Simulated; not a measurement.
# W3Al6, PBE: a self-consistent calculation at fixed positions

Program: an electronic-structure code (development build), plane waves with its own PAW datasets. The cell is strained, with displaced atoms. It was generated, and needn't be a real material.

## Input

Lengths are in Å, energies in eV and positions fractional. Keys for the starting density, mixing and convergence are left out.

```yaml
crystal:
  lattice:
    - [4.700995, 0.068915, -0.069882]
    - [-2.290816, 4.016117, 0.065705]
    - [-0.097343, 0.049483, 6.7931]
  atoms:
    - { symbol: W, position: [0.426751, 0.554887, 0.162183] }
    - { symbol: W, position: [0.015691, 0.490605, 0.820256] }
    - { symbol: W, position: [0.516955, 0.019397, 0.486485] }
    - { symbol: Al, position: [0.828391, 0.170908, 0.14832] }
    - { symbol: Al, position: [0.702281, 0.819698, 0.79987] }
    - { symbol: Al, position: [0.829763, 0.659483, 0.493958] }
    - { symbol: Al, position: [0.185375, 0.846808, 0.141965] }
    - { symbol: Al, position: [0.332679, 0.176481, 0.850203] }
    - { symbol: Al, position: [0.232029, 0.386845, 0.507962] }
kpoints:
  mp_grid: { grid: [5, 5, 3], shift: [0.5, 0.5, 0.0] }
magnetization:
  spin_polarized: false
scf:
  occupations: { method: fermi_dirac }
  lower_state_search: "off"
hamiltonian:
  pseudopotentials: { kind: paw }
  xc: pbe
basis:
  ecutwfc: 420
```

## Result

- Free energy: -34376.1661 eV per cell, -3819.5740 eV per atom (its zero depends on the PAW datasets)
- Energy extrapolated to zero smearing: -34376.1005 eV per cell
- Valence electrons: 60
- k-points at the start of the run: 38
- Spin: not polarised

Electrons near each atom are the smooth valence density's integral over a sphere (radii in Å: W 1.40, Al 1.40). The spheres may overlap, only waves up to 11 Å⁻¹ are summed, and the values aren't ionic charges.

| Atom | Electrons |
|---|---|
| W 1 | 12.87 |
| W 2 | 12.73 |
| W 3 | 12.61 |
| Al 4 | 2.68 |
| Al 5 | 2.70 |
| Al 6 | 2.67 |
| Al 7 | 3.05 |
| Al 8 | 2.67 |
| Al 9 | 2.80 |

Long-wave Fourier components of the smooth valence density, as its integral over the cell times exp(-iG·r), in electrons:

| h k l | d, Å | Re | Im |
|---|---|---|---|
| 0 0 1 | 6.790 | -0.29 | 0.06 |
| 1 0 0 | 4.117 | -7.96 | -4.45 |
| 0 1 0 | 4.049 | -8.45 | 1.74 |
| 1 -1 0 | 4.012 | -10.9 | 8.16 |
| 1 0 -1 | 3.549 | 10.6 | -17.6 |
| 1 -1 -1 | 3.505 | 2.89 | 13.9 |
| 0 1 1 | 3.502 | -11.6 | 0.29 |
| 1 0 1 | 3.493 | 5.17 | 10.4 |
| 0 1 -1 | 3.454 | -16.9 | 3.60 |
| 1 -1 1 | 3.405 | 10.9 | -6.32 |
| 0 0 2 | 3.395 | -0.53 | -0.03 |
| 1 0 -2 | 2.643 | -5.27 | -6.26 |
| 1 -1 -2 | 2.635 | -7.53 | 6.18 |
| 0 1 2 | 2.622 | 14.4 | -0.09 |

This state isn't known to be the ground state.
